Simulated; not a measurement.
# Rb2CsF6Zn, PBE: a self-consistent calculation at fixed positions

Program: an electronic-structure code (development build), plane waves with its own PAW datasets. The cell is a crystal's, with a point defect. It was generated, and needn't be a real material.

## Input

Lengths are in Å, energies in eV and positions fractional. Keys for the starting density, mixing and convergence are left out.

```yaml
crystal:
  lattice:
    - [-0.038338, 4.548057, 4.707868]
    - [4.662295, 0.02226, 4.647269]
    - [4.717795, 4.542958, -0.03324]
  atoms:
    - { symbol: Rb, position: [0.209583, 0.264391, 0.265478] }
    - { symbol: Cs, position: [0.763334, 0.756619, 0.769205] }
    - { symbol: F, position: [0.757989, 0.224209, 0.228864] }
    - { symbol: F, position: [0.235191, 0.786235, 0.201523] }
    - { symbol: F, position: [0.208072, 0.812252, 0.774241] }
    - { symbol: F, position: [0.75256, 0.200067, 0.805103] }
    - { symbol: F, position: [0.164914, 0.221942, 0.813045] }
    - { symbol: F, position: [0.794743, 0.752529, 0.225036] }
    - { symbol: Zn, position: [0.003873, 0.996597, 0.01632] }
    - { symbol: Rb, position: [0.488694, 0.500017, 0.50471] }
kpoints:
  mp_grid: { grid: [4, 4, 4], shift: [0.5, 0.0, 0.0] }
magnetization:
  spin_polarized: false
scf:
  occupations: { method: fermi_dirac }
  lower_state_search: "off"
hamiltonian:
  pseudopotentials: { kind: paw }
  xc: pbe
basis:
  ecutwfc: 420
```

## Result

- Free energy: -20381.4623 eV per cell, -2038.1462 eV per atom (its zero depends on the PAW datasets)
- Energy extrapolated to zero smearing: -20381.3508 eV per cell
- Valence electrons: 81
- k-points at the start of the run: 32
- Spin: not polarised

Electrons near each atom are the smooth valence density's integral over a sphere (radii in Å: Rb 1.40, Cs 1.40, F 0.96, Zn 1.40). The spheres may overlap, only waves up to 11 Å⁻¹ are summed, and the values aren't ionic charges.

| Atom | Electrons |
|---|---|
| Rb 1 | 7.43 |
| Cs 2 | 6.69 |
| F 3 | 6.65 |
| F 4 | 6.68 |
| F 5 | 6.65 |
| F 6 | 6.63 |
| F 7 | 6.69 |
| F 8 | 6.64 |
| Zn 9 | 11.86 |
| Rb 10 | 7.52 |

Long-wave Fourier components of the smooth valence density, as its integral over the cell times exp(-iG·r), in electrons:

| h k l | d, Å | Re | Im |
|---|---|---|---|
| 1 0 0 | 5.401 | 13.7 | -0.14 |
| 0 0 1 | 5.393 | 13.3 | -1.98 |
| 1 1 1 | 5.345 | 9.38 | -0.28 |
| 0 1 0 | 5.310 | 11.5 | -0.50 |
| 0 1 1 | 4.708 | 18.4 | 2.32 |
| 1 1 0 | 4.693 | 18.9 | -1.31 |
| 1 0 1 | 4.534 | 18.2 | 0.27 |
| 1 0 -1 | 3.358 | 12.9 | 0.11 |
| 1 2 1 | 3.291 | 12.0 | -0.99 |
| 1 1 2 | 3.272 | 11.4 | -3.64 |
| 2 1 1 | 3.271 | 11.9 | -2.35 |
| 1 -1 0 | 3.260 | 10.9 | -0.40 |
| 0 1 -1 | 3.251 | 12.6 | -2.42 |
| 0 1 2 | 2.845 | 7.32 | -0.05 |

This state isn't known to be the ground state.
